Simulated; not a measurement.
# Ge2Cd2La, r2SCAN: a self-consistent calculation at fixed positions

Program: an electronic-structure code (development build), plane waves with its own PAW datasets. The cell is a known structure type with other elements put in, then strained and with its atoms displaced. It was generated, and needn't be a real material.

## Input

Lengths are in Å, energies in eV and positions fractional. Keys for the starting density, mixing and convergence are left out.

```yaml
crystal:
  lattice:
    - [2.170523, 4.092849, 0.037753]
    - [-2.327932, 4.18373, 0.004777]
    - [0.053818, 0.040075, 7.45598]
  atoms:
    - { symbol: Ge, position: [0.328854, 0.339815, 0.247861] }
    - { symbol: Ge, position: [0.620825, 0.707958, 0.716616] }
    - { symbol: Cd, position: [0.348924, 0.317451, 0.642457] }
    - { symbol: Cd, position: [0.676947, 0.642486, 0.39058] }
    - { symbol: La, position: [0.979262, 0.966969, 0.98278] }
kpoints:
  mp_grid: { grid: [5, 5, 3], shift: [0.0, 0.5, 0.5] }
magnetization:
  spin_polarized: false
scf:
  occupations: { method: fermi_dirac, width: 0.1431 }
  lower_state_search: "off"
hamiltonian:
  pseudopotentials: { kind: paw }
  xc: r2scan
basis:
  ecutwfc: 500
```

## Result

- Free energy: -31408.1734 eV per cell, -6281.6347 eV per atom (its zero depends on the PAW datasets)
- Energy extrapolated to zero smearing: -31408.0878 eV per cell
- Valence electrons: 79
- k-points at the start of the run: 38
- Spin: not polarised

Electrons near each atom are the smooth valence density's integral over a sphere (radii in Å: Ge 1.40, Cd 1.40, La 1.40). The spheres may overlap, only waves up to 11 Å⁻¹ are summed, and the values aren't ionic charges.

| Atom | Electrons |
|---|---|
| Ge 1 | 12.85 |
| Ge 2 | 13.09 |
| Cd 3 | 18.77 |
| Cd 4 | 18.77 |
| La 5 | 8.10 |

Long-wave Fourier components of the smooth valence density, as its integral over the cell times exp(-iG·r), in electrons:

| h k l | d, Å | Re | Im |
|---|---|---|---|
| 0 0 1 | 7.455 | -19.5 | 3.37 |
| 1 1 0 | 4.136 | -20.0 | 1.27 |
| 0 1 0 | 4.017 | -19.5 | 0.55 |
| 1 0 0 | 3.886 | -23.6 | -0.08 |
| 0 0 2 | 3.728 | -15.9 | -3.47 |
| 1 1 1 | 3.633 | 15.1 | 5.14 |
| 1 1 -1 | 3.600 | 15.7 | 7.28 |
| 0 1 -1 | 3.548 | 17.5 | -6.32 |
| 0 1 1 | 3.524 | 15.1 | 2.87 |
| 1 0 1 | 3.472 | 18.0 | -8.22 |
| 1 0 -1 | 3.421 | 15.1 | 0.77 |
| 1 1 2 | 2.784 | 30.9 | -0.59 |
| 1 1 -2 | 2.754 | -6.70 | -7.69 |
| 0 1 -2 | 2.743 | 27.6 | 5.55 |

This state isn't known to be the ground state.
